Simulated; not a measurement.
# SnCs2I6, PBE: a self-consistent calculation at fixed positions

Program: an electronic-structure code (development build), plane waves with its own PAW datasets. The cell is a slab in vacuum. It was generated, and needn't be a real material.

## Input

Lengths are in Å, energies in eV and positions fractional. Keys for the starting density, mixing and convergence are left out.

```yaml
crystal:
  lattice:
    - [7.822824, 0.0, 0.0]
    - [4.048751, 7.160501, 0.0]
    - [0.0, 0.0, 15.334379]
  atoms:
    - { symbol: Sn, position: [0.150802, 0.169316, 0.223651] }
    - { symbol: Cs, position: [0.474528, 0.500271, 0.33073] }
    - { symbol: Cs, position: [0.830768, 0.825968, 0.110015] }
    - { symbol: I, position: [0.332752, 0.32976, 0.110524] }
    - { symbol: I, position: [0.984551, 0.49399, 0.331937] }
    - { symbol: I, position: [0.992313, 0.006461, 0.331375] }
    - { symbol: I, position: [0.334671, 0.83461, 0.112989] }
    - { symbol: I, position: [0.478202, 0.001641, 0.329351] }
    - { symbol: I, position: [0.839778, 0.327005, 0.113237] }
kpoints:
  mp_grid: { grid: [3, 3, 1], shift: [0.5, 0.5, 0.0] }
magnetization:
  spin_polarized: false
scf:
  occupations: { method: fermi_dirac }
  lower_state_search: "off"
hamiltonian:
  pseudopotentials: { kind: paw }
  xc: pbe
basis:
  ecutwfc: 420
```

## Result

- Free energy: -62450.8259 eV per cell, -6938.9807 eV per atom (its zero depends on the PAW datasets)
- Energy extrapolated to zero smearing: -62450.8215 eV per cell
- Valence electrons: 134
- k-points at the start of the run: 5
- Spin: not polarised

Electrons near each atom are the smooth valence density's integral over a sphere (radii in Å: Sn 1.40, Cs 1.40, I 1.40). The spheres may overlap, only waves up to 11 Å⁻¹ are summed, and the values aren't ionic charges.

| Atom | Electrons |
|---|---|
| Sn 1 | 12.18 |
| Cs 2 | 6.68 |
| Cs 3 | 6.67 |
| I 4 | 15.10 |
| I 5 | 15.12 |
| I 6 | 15.12 |
| I 7 | 15.11 |
| I 8 | 15.12 |
| I 9 | 15.13 |

Long-wave Fourier components of the smooth valence density, as its integral over the cell times exp(-iG·r), in electrons:

| h k l | d, Å | Re | Im |
|---|---|---|---|
| 0 0 1 | 15.334 | 18.4 | -102 |
| 0 0 2 | 7.667 | -31.5 | -11.5 |
| 0 1 0 | 7.160 | 10.8 | -19.7 |
| 1 1 0 | 6.920 | -10.2 | -21.6 |
| 1 0 0 | 6.810 | 11.8 | -18.4 |
| 0 1 1 | 6.488 | -21.9 | -17.6 |
| 0 1 -1 | 6.488 | 10.7 | 3.98 |
| 1 1 1 | 6.308 | -12.9 | 3.79 |
| 1 1 -1 | 6.308 | 23.6 | -15.9 |
| 1 0 1 | 6.224 | -21.2 | -18.5 |
| 1 0 -1 | 6.224 | 8.87 | 4.68 |
| 0 1 2 | 5.233 | -19.5 | 16.8 |
| 0 1 -2 | 5.233 | -0.91 | 0.20 |
| 1 1 2 | 5.137 | 0.32 | 1.84 |

This state isn't known to be the ground state.
